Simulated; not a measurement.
# Co2N4C2, PBE +U: a self-consistent calculation at fixed positions

Program: an electronic-structure code (development build), plane waves with its own PAW datasets. The cell is strained, with displaced atoms. It was generated, and needn't be a real material.

## Input

Lengths are in Å, energies in eV and positions fractional. Keys for the starting density, mixing and convergence are left out.

```yaml
crystal:
  lattice:
    - [1.584979, 2.771229, -0.004166]
    - [-1.64136, 2.80378, -0.04484]
    - [0.118873, -0.082692, 9.347379]
  atoms:
    - { symbol: Co, position: [0.994146, 0.99648, 0.501526], spin: 3, spin_axis: [0.04363, -0.4936, 0.8686] }
    - { symbol: Co, position: [0.997198, 0.995563, 0.996548], spin: 3, spin_axis: [-0.04181, 0.76456, 0.64319] }
    - { symbol: "N", position: [0.670747, 0.658888, 0.37932] }
    - { symbol: "N", position: [0.330084, 0.335645, 0.879299] }
    - { symbol: "N", position: [0.662794, 0.666697, 0.118635] }
    - { symbol: "N", position: [0.334626, 0.330377, 0.617225] }
    - { symbol: C, position: [0.673033, 0.66238, 0.250888] }
    - { symbol: C, position: [0.321781, 0.33964, 0.746654] }
kpoints:
  mp_grid: { grid: [6, 6, 2], shift: [0.5, 0.0, 0.5] }
magnetization:
  noncollinear: true
  spin_orbit: false
scf:
  occupations: { method: gaussian, width: 0.0155 }
hamiltonian:
  pseudopotentials: { kind: paw }
  xc: pbe
  hubbard:
    projectors: all-electron-ortho-atomic
    sites: [{ species: Co, l: d, u_eff: 5.18 }]
basis:
  ecutwfc: 420
```

## Result

- Free energy: -12284.9794 eV per cell, -1535.6224 eV per atom (its zero depends on the PAW datasets)
- Energy extrapolated to zero smearing: -12284.9794 eV per cell
- Valence electrons: 62
- k-points at the start of the run: 72
- Spin: spinor wavefunctions
- Total spin moment of the cell: about (0.0, 0.0, 0.0) μB

Electrons near each atom are the smooth valence density's integral over a sphere (radii in Å: Co 1.39, N 1.02, C 1.06). The spheres may overlap, only waves up to 11 Å⁻¹ are summed, and the values aren't ionic charges. The spin moments are the program's own, under a smooth weight round each atom that overlaps its neighbours', so an atom can show some of a neighbour's spin and they needn't add up to the total.

| Atom | Electrons | Spin moment (x, y, z), μB |
|---|---|---|
| Co 1 | 16.32 | 0.17, -2.50, 0.39 |
| Co 2 | 16.30 | -0.17, 2.51, -0.39 |
| N 3 | 5.45 | 0.01, -0.14, 0.02 |
| N 4 | 5.38 | -0.01, 0.14, -0.02 |
| N 5 | 5.37 | -0.01, 0.14, -0.02 |
| N 6 | 5.45 | 0.01, -0.15, 0.02 |
| C 7 | 5.29 | 0.00, 0.00, 0.00 |
| C 8 | 5.26 | 0.00, 0.00, 0.00 |

Eigenvalues of the Hubbard occupation matrices (spin and orbital together):

- Co 1 3d: 0.03 0.13 0.16 0.99 0.99 0.99 0.99 1.00 1.00 1.00
- Co 2 3d: 0.03 0.14 0.15 0.99 0.99 0.99 0.99 0.99 1.00 1.00

Long-wave Fourier components of the smooth valence density, as the integral over the cell of the density times exp(-iG·r), in electrons:

| h k l | d, Å | Re | Im |
|---|---|---|---|
| 0 0 1 | 9.344 | -0.12 | 0.47 |
| 0 0 2 | 4.672 | 24.5 | 0.28 |
| 0 0 3 | 3.115 | 0.06 | 1.24 |
| 0 1 0 | 2.816 | 15.3 | 0.53 |
| 1 1 0 | 2.787 | 15.5 | 1.13 |
| 1 0 0 | 2.768 | 15.7 | 0.61 |
| 0 1 -1 | 2.719 | -10.6 | -0.21 |
| 1 1 -1 | 2.683 | 10.7 | -0.47 |
| 0 1 1 | 2.674 | 10.5 | 0.71 |
| 1 0 1 | 2.663 | 10.7 | 0.23 |
| 1 1 1 | 2.658 | -10.5 | -0.01 |
| 1 0 -1 | 2.644 | -10.5 | -0.67 |
| 0 1 -2 | 2.445 | 23.6 | 0.41 |
| 1 1 -2 | 2.412 | 23.1 | 0.91 |

A later search on this cell and these settings reached a state 1.9 meV per atom lower, so the state above isn't the ground state.
